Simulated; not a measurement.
# Lu2O6B2, PBE: a self-consistent calculation at fixed positions

Program: an electronic-structure code (development build), plane waves with its own PAW datasets. The cell is strained, with displaced atoms. It was generated, and needn't be a real material. It carries a charge of -1 e.

## Input

Lengths are in Å, energies in eV and positions fractional. Keys for the starting density, mixing and convergence are left out.

```yaml
crystal:
  lattice:
    - [2.518836, 4.375225, -0.023677]
    - [-2.57092, 4.405295, -0.114722]
    - [-2.453462, 1.390603, 5.436666]
  atoms:
    - { symbol: Lu, position: [0.052265, 0.99275, 0.004437] }
    - { symbol: Lu, position: [0.485728, 0.024622, 0.501305] }
    - { symbol: O, position: [0.99246, 0.804301, 0.750734] }
    - { symbol: O, position: [0.231628, 0.257599, 0.746709] }
    - { symbol: O, position: [0.526256, 0.497818, 0.746666] }
    - { symbol: O, position: [0.052211, 0.249076, 0.230688] }
    - { symbol: O, position: [0.798002, 0.763055, 0.289092] }
    - { symbol: O, position: [0.473486, 0.485671, 0.245471] }
    - { symbol: B, position: [0.209996, 0.523154, 0.754078] }
    - { symbol: B, position: [0.771961, 0.491736, 0.265132] }
kpoints:
  mp_grid: { grid: [4, 5, 3], shift: [0.5, 0.0, 0.0] }
magnetization:
  spin_polarized: false
scf:
  occupations: { method: fermi_dirac, width: 0.012 }
  lower_state_search: "off"
hamiltonian:
  pseudopotentials: { kind: paw }
  xc: pbe
total_charge: -1
basis:
  ecutwfc: 420
```

## Result

- Free energy: -33182.0947 eV per cell, -3318.2095 eV per atom (its zero depends on the PAW datasets)
- Energy extrapolated to zero smearing: -33182.0927 eV per cell
- Valence electrons: 93
- k-points at the start of the run: 30
- Spin: not polarised

Electrons near each atom are the smooth valence density's integral over a sphere (radii in Å: Lu 1.40, O 0.95, B 1.15). The spheres may overlap, only waves up to 11 Å⁻¹ are summed, and the values aren't ionic charges.

| Atom | Electrons |
|---|---|
| Lu 1 | 23.05 |
| Lu 2 | 22.99 |
| O 3 | 5.98 |
| O 4 | 5.98 |
| O 5 | 5.74 |
| O 6 | 5.88 |
| O 7 | 5.77 |
| O 8 | 5.80 |
| B 9 | 5.46 |
| B 10 | 4.19 |

Long-wave Fourier components of the smooth valence density, as the integral over the cell of the density times exp(-iG·r), in electrons:

| h k l | d, Å | Re | Im |
|---|---|---|---|
| 0 0 1 | 5.501 | -0.89 | -0.19 |
| 1 1 0 | 4.274 | -1.02 | -2.13 |
| 1 0 0 | 4.250 | 1.65 | -9.85 |
| 0 1 1 | 4.222 | -0.28 | 2.85 |
| 0 1 0 | 3.976 | 27.2 | -2.81 |
| 1 0 -1 | 3.845 | 28.5 | -4.93 |
| 1 1 1 | 3.825 | 30.2 | -5.36 |
| 1 1 -1 | 3.054 | 42.4 | -8.49 |
| 1 0 1 | 3.026 | 41.5 | -6.34 |
| 0 1 2 | 2.948 | 39.9 | -1.69 |
| 0 0 2 | 2.750 | 5.69 | -0.49 |
| 0 1 -1 | 2.707 | 0.52 | 1.34 |
| 1 0 -2 | 2.617 | 0.21 | -4.24 |
| 1 1 2 | 2.599 | -2.67 | -7.39 |

This state isn't known to be the ground state.
